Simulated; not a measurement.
# N6Pr3V2, revPBE: a self-consistent calculation at fixed positions

Program: an electronic-structure code (development build), plane waves with its own PAW datasets. The cell is a known structure type with other elements put in, then strained and with its atoms displaced. It was generated, and needn't be a real material.

## Input

Lengths are in Å, energies in eV and positions fractional. Keys for the starting density, mixing and convergence are left out.

```yaml
crystal:
  lattice:
    - [-0.018088, 3.728468, 0.000324]
    - [3.714412, -0.018088, 0.001903]
    - [1.843237, 1.85435, -9.654846]
  atoms:
    - { symbol: "N", position: [0.912009, 0.418472, 0.169272] }
    - { symbol: "N", position: [0.417102, 0.925444, 0.179367] }
    - { symbol: "N", position: [0.090717, 0.582865, 0.827579] }
    - { symbol: "N", position: [0.593584, 0.076022, 0.817341] }
    - { symbol: Pr, position: [0.998635, 0.012312, 0.005337] }
    - { symbol: V, position: [0.403987, 0.415283, 0.200966] }
    - { symbol: V, position: [0.596377, 0.609498, 0.795702] }
    - { symbol: "N", position: [0.312743, 0.287993, 0.394761] }
    - { symbol: "N", position: [0.700404, 0.718057, 0.619468] }
    - { symbol: Pr, position: [0.831447, 0.818697, 0.359846] }
    - { symbol: Pr, position: [0.196156, 0.169545, 0.639413] }
kpoints:
  mp_grid: { grid: [5, 5, 2], shift: [0.0, 0.0, 0.5] }
magnetization:
  spin_polarized: false
scf:
  occupations: { method: fermi_dirac }
  lower_state_search: "off"
hamiltonian:
  pseudopotentials: { kind: paw }
  xc: revpbe
basis:
  ecutwfc: 420
```

## Result

- Free energy: -28978.8301 eV per cell, -2634.4391 eV per atom (its zero depends on the PAW datasets)
- Energy extrapolated to zero smearing: -28978.3525 eV per cell
- Valence electrons: 95
- k-points at the start of the run: 25
- Spin: not polarised

Electrons near each atom are the smooth valence density's integral over a sphere (radii in Å: N 1.02, Pr 1.40, V 1.40). The spheres may overlap, only waves up to 11 Å⁻¹ are summed, and the values aren't ionic charges.

| Atom | Electrons |
|---|---|
| N 1 | 5.04 |
| N 2 | 5.06 |
| N 3 | 5.02 |
| N 4 | 5.06 |
| Pr 5 | 10.59 |
| V 6 | 14.00 |
| V 7 | 14.43 |
| N 8 | 4.87 |
| N 9 | 5.01 |
| Pr 10 | 10.54 |
| Pr 11 | 10.60 |

Long-wave Fourier components of the smooth valence density, as its integral over the cell times exp(-iG·r), in electrons:

| h k l | d, Å | Re | Im |
|---|---|---|---|
| 0 0 1 | 9.656 | 5.28 | 0.06 |
| 0 0 2 | 4.828 | -21.0 | -1.32 |
| 1 0 0 | 3.661 | -5.16 | -0.19 |
| 1 0 1 | 3.661 | -3.73 | -0.44 |
| 0 1 0 | 3.648 | -3.29 | 0.91 |
| 0 1 1 | 3.647 | -6.13 | 0.69 |
| 1 0 -1 | 3.227 | 6.35 | 1.27 |
| 1 0 2 | 3.226 | 7.84 | -0.09 |
| 0 0 3 | 3.219 | -7.15 | -1.95 |
| 0 1 -1 | 3.219 | 5.12 | -1.02 |
| 0 1 2 | 3.216 | 5.98 | -2.52 |
| 1 0 -2 | 2.683 | 21.7 | -1.16 |
| 1 0 3 | 2.682 | 21.8 | 0.40 |
| 0 1 -2 | 2.679 | 20.8 | -1.77 |

This state isn't known to be the ground state.
